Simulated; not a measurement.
# Cu2Sc2O4, r2SCAN: a self-consistent calculation at fixed positions

Program: an electronic-structure code (development build), plane waves with its own PAW datasets. The cell matches entry 4000164 of the Crystallography Open Database, at 1.038 times its volume per atom.

## Input

Lengths are in Å, energies in eV and positions fractional. Keys for the starting density, mixing and convergence are left out.

```yaml
crystal:
  lattice:
    - [3.26737422, 0.0, 0.0]
    - [-1.63368711, 2.82963213, 0.0]
    - [0.0, 0.0, 11.55400217]
  atoms:
    - { symbol: Cu, position: [0.3333, 0.6667, 0.25] }
    - { symbol: Cu, position: [0.6666, 0.3333, 0.75] }
    - { symbol: Sc, position: [0.0, 0.0, 0.0] }
    - { symbol: Sc, position: [0.0, 0.0, 0.5] }
    - { symbol: O, position: [0.3333, 0.6667, 0.08969] }
    - { symbol: O, position: [0.6666, 0.3333, 0.58969] }
    - { symbol: O, position: [0.3333, 0.6667, 0.41031] }
    - { symbol: O, position: [0.6667, 0.3334, 0.91031] }
kpoints:
  mp_grid: { grid: [6, 6, 2], shift: [0.0, 0.0, 0.5] }
magnetization:
  spin_polarized: false
scf:
  occupations: { method: fermi_dirac }
hamiltonian:
  pseudopotentials: { kind: paw }
  xc: r2scan
basis:
  ecutwfc: 500
```

## Result

- Free energy: -19828.2440 eV per cell, -2478.5305 eV per atom (its zero depends on the PAW datasets)
- Energy extrapolated to zero smearing: -19828.2440 eV per cell
- Valence electrons: 84
- k-points at the start of the run: 36
- Spin: not polarised

Electrons near each atom are the smooth valence density's integral over a sphere (radii in Å: Cu 1.40, Sc 1.40, O 0.95). The spheres may overlap, only waves up to 11 Å⁻¹ are summed, and the values aren't ionic charges.

| Atom | Electrons |
|---|---|
| Cu 1 | 18.89 |
| Cu 2 | 18.89 |
| Sc 3 | 9.79 |
| Sc 4 | 9.79 |
| O 5 | 5.77 |
| O 6 | 5.77 |
| O 7 | 5.77 |
| O 8 | 5.77 |

Long-wave Fourier components of the smooth valence density, as its integral over the cell times exp(-iG·r), in electrons:

| h k l | d, Å | Re | Im |
|---|---|---|---|
| 0 0 2 | 5.777 | -7.19 | 0.00 |
| 0 0 4 | 2.889 | 29.8 | 0.00 |
| 0 1 0 | 2.830 | -11.0 | 0.00 |
| 1 0 0 | 2.830 | -11.0 | -0.01 |
| 1 -1 0 | 2.830 | -11.0 | -0.01 |
| 0 1 1 | 2.748 | 32.0 | 0.00 |
| 0 1 -1 | 2.748 | -32.0 | 0.00 |
| 1 0 1 | 2.748 | -32.0 | -0.01 |
| 1 0 -1 | 2.748 | 32.0 | 0.01 |
| 1 -1 1 | 2.748 | 32.0 | 0.01 |
| 1 -1 -1 | 2.748 | -32.0 | -0.01 |
| 0 1 2 | 2.541 | 20.7 | 0.00 |
| 0 1 -2 | 2.541 | 20.7 | 0.00 |
| 1 0 2 | 2.541 | 20.7 | 0.01 |

This state isn't known to be the ground state.
